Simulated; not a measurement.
# LaBF2Ru2, LDA: a self-consistent calculation at fixed positions

Program: an electronic-structure code (development build), plane waves with its own PAW datasets. The cell is a known structure type with other elements put in, then strained and with its atoms displaced. It was generated, and needn't be a real material.

## Input

Lengths are in Å, energies in eV and positions fractional. Keys for the starting density, mixing and convergence are left out.

```yaml
crystal:
  lattice:
    - [4.065075, 0.009486, 0.004989]
    - [0.009486, 4.076333, -0.000347]
    - [0.006708, -0.000466, 5.476133]
  atoms:
    - { symbol: La, position: [0.002822, 0.001457, 0.469059] }
    - { symbol: B, position: [0.958119, 0.013229, 0.005897] }
    - { symbol: F, position: [0.483145, 0.494966, 0.224623] }
    - { symbol: F, position: [0.52991, 0.503865, 0.743559] }
    - { symbol: Ru, position: [0.000569, 0.525971, 0.042205] }
    - { symbol: Ru, position: [0.502602, 0.991334, 0.010911] }
kpoints:
  mp_grid: { grid: [5, 5, 4], shift: [0.5, 0.0, 0.5] }
magnetization:
  spin_polarized: false
scf:
  occupations: { method: fermi_dirac }
  lower_state_search: "off"
hamiltonian:
  pseudopotentials: { kind: paw }
  xc: lda
basis:
  ecutwfc: 420
```

## Result

- Free energy: -19326.7924 eV per cell, -3221.1321 eV per atom (its zero depends on the PAW datasets)
- Energy extrapolated to zero smearing: -19326.6979 eV per cell
- Valence electrons: 60
- k-points at the start of the run: 50
- Spin: not polarised

Electrons near each atom are the smooth valence density's integral over a sphere (radii in Å: La 1.40, B 1.15, F 0.96, Ru 1.40). The spheres may overlap, only waves up to 11 Å⁻¹ are summed, and the values aren't ionic charges.

| Atom | Electrons |
|---|---|
| La 1 | 8.19 |
| B 2 | 3.60 |
| F 3 | 6.64 |
| F 4 | 6.59 |
| Ru 5 | 15.33 |
| Ru 6 | 15.35 |

Long-wave Fourier components of the smooth valence density, as its integral over the cell times exp(-iG·r), in electrons:

| h k l | d, Å | Re | Im |
|---|---|---|---|
| 0 0 1 | 5.476 | 22.3 | -6.01 |
| 0 1 0 | 4.076 | -3.89 | 2.35 |
| 1 0 0 | 4.065 | -3.95 | 1.11 |
| 0 1 -1 | 3.270 | -3.10 | 1.23 |
| 0 1 1 | 3.270 | -2.73 | 2.92 |
| 1 0 1 | 3.268 | -5.38 | -2.58 |
| 1 0 -1 | 3.260 | -2.17 | 3.61 |
| 1 1 0 | 2.885 | -2.96 | 1.02 |
| 1 -1 0 | 2.872 | -2.92 | -0.86 |
| 0 0 2 | 2.738 | 10.3 | -6.46 |
| 1 1 1 | 2.554 | -15.3 | 3.66 |
| 1 1 -1 | 2.551 | -19.3 | -0.67 |
| 1 -1 1 | 2.545 | -16.4 | 2.01 |
| 1 -1 -1 | 2.541 | -18.1 | -2.31 |

This state isn't known to be the ground state.
